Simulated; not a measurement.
# I2Ba2H2, PBE: a self-consistent calculation at fixed positions

Program: an electronic-structure code (development build), plane waves with its own PAW datasets. The cell matches entry 1534963 of the Crystallography Open Database, at 1.022 times its volume per atom.

## Input

Lengths are in Å, energies in eV and positions fractional. Keys for the starting density, mixing and convergence are left out.

```yaml
crystal:
  lattice:
    - [4.749737, 0.0, 0.0]
    - [0.0, 4.749737, 0.0]
    - [0.0, 0.0, 7.807456]
  atoms:
    - { symbol: I, position: [0.25, 0.25, 0.6578] }
    - { symbol: I, position: [0.75, 0.75, 0.3422] }
    - { symbol: Ba, position: [0.25, 0.25, 0.1767] }
    - { symbol: Ba, position: [0.75, 0.75, 0.8233] }
    - { symbol: H, position: [0.75, 0.25, 0.0] }
    - { symbol: H, position: [0.25, 0.75, 0.0] }
kpoints:
  mp_grid: { grid: [4, 4, 3], shift: [0.0, 0.0, 0.0] }
magnetization:
  spin_polarized: false
scf:
  occupations: { method: fermi_dirac }
  lower_state_search: "off"
hamiltonian:
  pseudopotentials: { kind: paw }
  xc: pbe
basis:
  ecutwfc: 420
```

## Result

- Free energy: -26964.0616 eV per cell, -4494.0103 eV per atom (its zero depends on the PAW datasets)
- Energy extrapolated to zero smearing: -26964.0616 eV per cell
- Valence electrons: 56
- k-points at the start of the run: 12
- Spin: not polarised

Electrons near each atom are the smooth valence density's integral over a sphere (radii in Å: I 1.40, Ba 1.40, H 0.66). The spheres may overlap, only waves up to 11 Å⁻¹ are summed, and the values aren't ionic charges.

| Atom | Electrons |
|---|---|
| I 1 | 15.14 |
| I 2 | 15.14 |
| Ba 3 | 7.33 |
| Ba 4 | 7.33 |
| H 5 | 0.63 |
| H 6 | 0.63 |

Long-wave Fourier components of the smooth valence density, as its integral over the cell times exp(-iG·r), in electrons:

| h k l | d, Å | Re | Im |
|---|---|---|---|
| 0 0 1 | 7.808 | -7.73 | 0.00 |
| 0 1 1 | 4.058 | 11.7 | 0.00 |
| 0 1 -1 | 4.058 | -11.7 | 0.00 |
| 1 0 1 | 4.058 | 11.7 | 0.00 |
| 1 0 -1 | 4.058 | -11.7 | 0.00 |
| 0 0 2 | 3.904 | -14.0 | 0.00 |
| 1 1 0 | 3.359 | -28.6 | 0.00 |
| 1 -1 0 | 3.359 | 28.6 | 0.00 |
| 1 1 1 | 3.085 | 9.84 | 0.00 |
| 1 1 -1 | 3.085 | 9.84 | 0.00 |
| 1 -1 1 | 3.085 | -9.84 | 0.00 |
| 1 -1 -1 | 3.085 | -9.84 | 0.00 |
| 0 1 2 | 3.016 | -24.2 | 0.00 |
| 0 1 -2 | 3.016 | 24.2 | 0.00 |

This state isn't known to be the ground state.
